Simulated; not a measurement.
# BeAl15N16, PBE: a self-consistent calculation at fixed positions

Program: an electronic-structure code (development build), plane waves with its own PAW datasets. The cell is a crystal's, with a point defect. It was generated, and needn't be a real material.

## Input

Lengths are in Å, energies in eV and positions fractional. Keys for the starting density, mixing and convergence are left out.

```yaml
crystal:
  lattice:
    - [-4.35484758, 4.35484758, 4.35484758]
    - [4.35484758, -4.35484758, 4.35484758]
    - [4.35484758, 4.35484758, -4.35484758]
  atoms:
    - { symbol: Be, position: [0.0, 0.0, 0.0] }
    - { symbol: Al, position: [0.0, 0.25, 0.75] }
    - { symbol: Al, position: [0.0, 0.5, 0.5] }
    - { symbol: Al, position: [0.0, 0.75, 0.25] }
    - { symbol: Al, position: [0.25, 0.0, 0.75] }
    - { symbol: Al, position: [0.25, 0.25, 0.5] }
    - { symbol: Al, position: [0.25, 0.5, 0.25] }
    - { symbol: Al, position: [0.25, 0.75, 0.0] }
    - { symbol: Al, position: [0.5, 0.0, 0.5] }
    - { symbol: Al, position: [0.5, 0.25, 0.25] }
    - { symbol: Al, position: [0.5, 0.5, 0.0] }
    - { symbol: Al, position: [0.5, 0.75, 0.75] }
    - { symbol: Al, position: [0.75, 0.0, 0.25] }
    - { symbol: Al, position: [0.75, 0.25, 0.0] }
    - { symbol: Al, position: [0.75, 0.5, 0.75] }
    - { symbol: Al, position: [0.75, 0.75, 0.5] }
    - { symbol: "N", position: [0.25, 0.25, 0.25], spin: 0.25 }
    - { symbol: "N", position: [0.25, 0.5, 0.0] }
    - { symbol: "N", position: [0.25, 0.75, 0.75] }
    - { symbol: "N", position: [0.25, 0.0, 0.5] }
    - { symbol: "N", position: [0.5, 0.25, 0.0] }
    - { symbol: "N", position: [0.5, 0.5, 0.75] }
    - { symbol: "N", position: [0.5, 0.75, 0.5] }
    - { symbol: "N", position: [0.5, 0.0, 0.25] }
    - { symbol: "N", position: [0.75, 0.25, 0.75] }
    - { symbol: "N", position: [0.75, 0.5, 0.5] }
    - { symbol: "N", position: [0.75, 0.75, 0.25] }
    - { symbol: "N", position: [0.75, 0.0, 0.0], spin: 0.25 }
    - { symbol: "N", position: [0.0, 0.25, 0.5] }
    - { symbol: "N", position: [0.0, 0.5, 0.25] }
    - { symbol: "N", position: [0.0, 0.75, 0.0], spin: 0.25 }
    - { symbol: "N", position: [0.0, 0.0, 0.75], spin: 0.25 }
kpoints:
  mp_grid: { grid: [3, 3, 3], shift: [0.5, 0.5, 0.5] }
magnetization:
  spin_polarized: true
scf:
  occupations: { method: fermi_dirac }
hamiltonian:
  pseudopotentials: { kind: paw }
  xc: pbe
basis:
  ecutwfc: 420
```

## Result

- Free energy: -14339.2855 eV per cell, -448.1027 eV per atom (its zero depends on the PAW datasets)
- Energy extrapolated to zero smearing: -14339.1653 eV per cell
- Valence electrons: 127
- k-points at the start of the run: 4
- Spin: collinear, with every site's spin moment under 0.01 μB

Electrons near each atom are the smooth valence density's integral over a sphere (radii in Å: Be 1.31, Al 1.40, N 1.02). The spheres may overlap, only waves up to 11 Å⁻¹ are summed, and the values aren't ionic charges.

| Atom | Electrons |
|---|---|
| Be 1 | 2.45 |
| Al 2 | 3.50 |
| Al 3 | 3.50 |
| Al 4 | 3.50 |
| Al 5 | 3.50 |
| Al 6 | 3.50 |
| Al 7 | 3.50 |
| Al 8 | 3.50 |
| Al 9 | 3.50 |
| Al 10 | 3.50 |
| Al 11 | 3.50 |
| Al 12 | 3.50 |
| Al 13 | 3.50 |
| Al 14 | 3.50 |
| Al 15 | 3.50 |
| Al 16 | 3.50 |
| N 17 | 5.07 |
| N 18 | 5.18 |
| N 19 | 5.18 |
| N 20 | 5.18 |
| N 21 | 5.18 |
| N 22 | 5.18 |
| N 23 | 5.18 |
| N 24 | 5.18 |
| N 25 | 5.18 |
| N 26 | 5.18 |
| N 27 | 5.18 |
| N 28 | 5.07 |
| N 29 | 5.18 |
| N 30 | 5.18 |
| N 31 | 5.07 |
| N 32 | 5.07 |

Long-wave Fourier components of the smooth valence density, as its integral over the cell times exp(-iG·r), in electrons:

| h k l | d, Å | Re | Im |
|---|---|---|---|
| 0 0 1 | 6.159 | -0.51 | 0.00 |
| 0 1 0 | 6.159 | -0.51 | 0.00 |
| 0 1 -1 | 6.159 | -0.51 | 0.00 |
| 1 0 0 | 6.159 | -0.51 | 0.00 |
| 1 0 -1 | 6.159 | -0.51 | 0.00 |
| 1 -1 0 | 6.159 | -0.51 | 0.00 |
| 1 1 -1 | 4.355 | -0.27 | 0.00 |
| 1 -1 1 | 4.355 | -0.27 | 0.00 |
| 1 -1 -1 | 4.355 | -0.27 | 0.00 |
| 0 2 -1 | 3.556 | -0.10 | 0.00 |
| 1 1 0 | 3.556 | -0.10 | 0.00 |
| 1 1 -2 | 3.556 | -0.10 | 0.00 |
| 2 0 -1 | 3.556 | -0.10 | 0.00 |
| 0 1 1 | 3.556 | -0.10 | 0.00 |

This state isn't known to be the ground state.
